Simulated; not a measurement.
# F6Cs2Cu, PBE: a self-consistent calculation at fixed positions

Program: an electronic-structure code (development build), plane waves with its own PAW datasets. The cell is strained, with displaced atoms. It was generated, and needn't be a real material.

## Input

Lengths are in Å, energies in eV and positions fractional. Keys for the starting density, mixing and convergence are left out.

```yaml
crystal:
  lattice:
    - [-3.229372, 3.21796, 4.574667]
    - [3.250038, -3.233907, 4.600573]
    - [3.235773, 3.240308, -4.585951]
  atoms:
    - { symbol: F, position: [0.193883, 0.199052, 0.005236] }
    - { symbol: F, position: [0.800288, 0.800186, 0.002717] }
    - { symbol: F, position: [0.186393, 0.17525, 0.377003] }
    - { symbol: F, position: [0.19463, 0.803991, 0.996246] }
    - { symbol: F, position: [0.809043, 0.808635, 0.610109] }
    - { symbol: F, position: [0.797387, 0.187466, 0.98651] }
    - { symbol: Cs, position: [0.764879, 0.253376, 0.519452] }
    - { symbol: Cs, position: [0.248064, 0.756788, 0.504502] }
    - { symbol: Cu, position: [0.003915, 0.991573, 0.99276] }
kpoints:
  mp_grid: { grid: [4, 4, 4], shift: [0.5, 0.0, 0.5] }
magnetization:
  spin_polarized: false
scf:
  occupations: { method: fermi_dirac }
  lower_state_search: "off"
hamiltonian:
  pseudopotentials: { kind: paw }
  xc: pbe
basis:
  ecutwfc: 420
```

## Result

- Free energy: -22817.7793 eV per cell, -2535.3088 eV per atom (its zero depends on the PAW datasets)
- Energy extrapolated to zero smearing: -22817.6713 eV per cell
- Valence electrons: 79
- k-points at the start of the run: 32
- Spin: not polarised

Electrons near each atom are the smooth valence density's integral over a sphere (radii in Å: F 0.96, Cs 1.40, Cu 1.40). The spheres may overlap, only waves up to 11 Å⁻¹ are summed, and the values aren't ionic charges.

| Atom | Electrons |
|---|---|
| F 1 | 6.69 |
| F 2 | 6.64 |
| F 3 | 6.68 |
| F 4 | 6.71 |
| F 5 | 6.69 |
| F 6 | 6.65 |
| Cs 7 | 6.69 |
| Cs 8 | 6.69 |
| Cu 9 | 21.09 |

Long-wave Fourier components of the smooth valence density, as its integral over the cell times exp(-iG·r), in electrons:

| h k l | d, Å | Re | Im |
|---|---|---|---|
| 0 1 0 | 5.307 | 31.1 | 1.29 |
| 0 1 -1 | 5.290 | 28.7 | 0.13 |
| 1 0 -1 | 5.285 | 30.1 | -1.20 |
| 1 0 0 | 5.272 | 30.8 | -0.15 |
| 1 1 -1 | 4.588 | 20.9 | -0.49 |
| 0 0 1 | 4.581 | 21.6 | 1.53 |
| 1 -1 0 | 4.572 | 21.2 | -1.41 |
| 0 2 -1 | 3.248 | 15.0 | 1.38 |
| 1 -1 -1 | 3.243 | 16.1 | 0.24 |
| 1 1 0 | 3.243 | 16.0 | -0.20 |
| 1 1 -2 | 3.240 | 14.9 | -1.50 |
| 2 0 -1 | 3.229 | 15.0 | -2.07 |
| 1 -1 1 | 3.229 | 15.1 | -1.65 |
| 1 2 -1 | 2.771 | 13.6 | 0.55 |

This state isn't known to be the ground state.
